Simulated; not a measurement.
# Bi4Eu2, PBE: a self-consistent calculation at fixed positions

Program: an electronic-structure code (development build), plane waves with its own PAW datasets. The cell is a known structure type with other elements put in, at an estimated volume. It was generated, and needn't be a real material.

## Input

Lengths are in Å, energies in eV and positions fractional. Keys for the starting density, mixing and convergence are left out.

```yaml
crystal:
  lattice:
    - [-2.647258, 4.170559, 4.547068]
    - [5.294516, 0.0, 0.0]
    - [2.647258, 4.170559, -4.547068]
  atoms:
    - { symbol: Bi, position: [0.89, 0.33, 0.23] }
    - { symbol: Bi, position: [0.27, 0.33, 0.61] }
    - { symbol: Bi, position: [0.11, 0.67, 0.77] }
    - { symbol: Bi, position: [0.73, 0.67, 0.39] }
    - { symbol: Eu, position: [0.29, 0.04, 0.21] }
    - { symbol: Eu, position: [0.71, 0.96, 0.79] }
kpoints:
  mp_grid: { grid: [3, 4, 3], shift: [0.0, 0.0, 0.0] }
magnetization:
  spin_polarized: false
scf:
  occupations: { method: cold, width: 0.0209 }
  lower_state_search: "off"
hamiltonian:
  pseudopotentials: { kind: paw }
  xc: pbe
basis:
  ecutwfc: 420
```

## Result

- Free energy: -67106.4309 eV per cell, -11184.4051 eV per atom (its zero depends on the PAW datasets)
- Energy extrapolated to zero smearing: -67106.4326 eV per cell
- Valence electrons: 94
- k-points at the start of the run: 14
- Spin: not polarised

Electrons near each atom are the smooth valence density's integral over a sphere (radii in Å: Bi 1.40, Eu 1.40). The spheres may overlap, only waves up to 11 Å⁻¹ are summed, and the values aren't ionic charges.

| Atom | Electrons |
|---|---|
| Bi 1 | 12.89 |
| Bi 2 | 12.89 |
| Bi 3 | 12.89 |
| Bi 4 | 12.89 |
| Eu 5 | 14.67 |
| Eu 6 | 14.67 |

Long-wave Fourier components of the smooth valence density, as its integral over the cell times exp(-iG·r), in electrons:

| h k l | d, Å | Re | Im |
|---|---|---|---|
| 0 0 1 | 6.147 | -9.11 | 0.00 |
| 1 0 0 | 6.147 | 9.11 | 0.00 |
| 0 1 0 | 4.576 | 3.33 | 0.00 |
| 1 -1 -1 | 4.576 | 3.33 | 0.00 |
| 1 0 -1 | 4.547 | -1.43 | 0.00 |
| 1 0 1 | 4.171 | 6.27 | 0.00 |
| 0 1 -1 | 3.188 | 20.1 | 0.00 |
| 1 1 0 | 3.188 | -20.1 | 0.00 |
| 1 -1 -2 | 3.188 | 20.1 | 0.00 |
| 2 -1 -1 | 3.188 | -20.1 | 0.00 |
| 0 1 2 | 3.082 | -30.5 | 0.00 |
| 1 1 1 | 3.082 | -30.5 | 0.00 |
| 1 -1 1 | 3.082 | -30.5 | 0.00 |
| 2 -1 0 | 3.082 | -30.5 | 0.00 |

A later search on this cell and these settings reached a state 17 meV per atom lower, so the state above isn't the ground state.
